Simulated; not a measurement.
# Ba2Si2Zn2, r2SCAN: a self-consistent calculation at fixed positions

Program: an electronic-structure code (development build), plane waves with its own PAW datasets. The cell is strained, with displaced atoms. It was generated, and needn't be a real material.

## Input

Lengths are in Å, energies in eV and positions fractional. Keys for the starting density, mixing and convergence are left out.

```yaml
crystal:
  lattice:
    - [2.296073, 3.835455, -0.089492]
    - [-2.213643, 3.787864, -0.061346]
    - [-0.062125, -0.192217, 9.469258]
  atoms:
    - { symbol: Ba, position: [0.024934, 0.057385, 0.009915] }
    - { symbol: Ba, position: [0.011643, 0.036892, 0.496774] }
    - { symbol: Si, position: [0.325524, 0.343566, 0.258492] }
    - { symbol: Si, position: [0.667111, 0.643006, 0.747607] }
    - { symbol: Zn, position: [0.330953, 0.339547, 0.736957] }
    - { symbol: Zn, position: [0.659621, 0.633365, 0.263128] }
kpoints:
  mp_grid: { grid: [5, 5, 2], shift: [0.5, 0.0, 0.0] }
magnetization:
  spin_polarized: false
scf:
  occupations: { method: fermi_dirac, width: 0.0905 }
  lower_state_search: "off"
hamiltonian:
  pseudopotentials: { kind: paw }
  xc: r2scan
basis:
  ecutwfc: 500
```

## Result

- Free energy: -19860.7037 eV per cell, -3310.1173 eV per atom (its zero depends on the PAW datasets)
- Energy extrapolated to zero smearing: -19860.6907 eV per cell
- Valence electrons: 52
- k-points at the start of the run: 26
- Spin: not polarised

Electrons near each atom are the smooth valence density's integral over a sphere (radii in Å: Ba 1.40, Si 1.40, Zn 1.40). The spheres may overlap, only waves up to 11 Å⁻¹ are summed, and the values aren't ionic charges.

| Atom | Electrons |
|---|---|
| Ba 1 | 7.37 |
| Ba 2 | 7.39 |
| Si 3 | 3.26 |
| Si 4 | 3.20 |
| Zn 5 | 11.26 |
| Zn 6 | 11.31 |

Long-wave Fourier components of the smooth valence density, as the integral over the cell of the density times exp(-iG·r), in electrons:

| h k l | d, Å | Re | Im |
|---|---|---|---|
| 0 0 1 | 9.463 | -2.17 | -0.71 |
| 0 0 2 | 4.731 | -13.0 | -0.31 |
| 1 0 0 | 3.916 | -1.70 | -1.52 |
| 0 1 0 | 3.845 | -4.28 | -3.99 |
| 1 1 0 | 3.809 | 0.27 | -4.84 |
| 1 0 -1 | 3.659 | -11.9 | -0.33 |
| 1 1 -1 | 3.583 | 14.1 | 1.21 |
| 1 0 1 | 3.579 | 13.5 | -0.24 |
| 0 1 -1 | 3.574 | -10.9 | -1.20 |
| 0 1 1 | 3.550 | 12.5 | 0.38 |
| 1 1 1 | 3.486 | -13.7 | -2.87 |
| 0 0 3 | 3.154 | 4.40 | -0.92 |
| 1 0 -2 | 3.064 | 19.1 | -0.10 |
| 1 1 -2 | 3.026 | 11.3 | -1.96 |

This state isn't known to be the ground state.
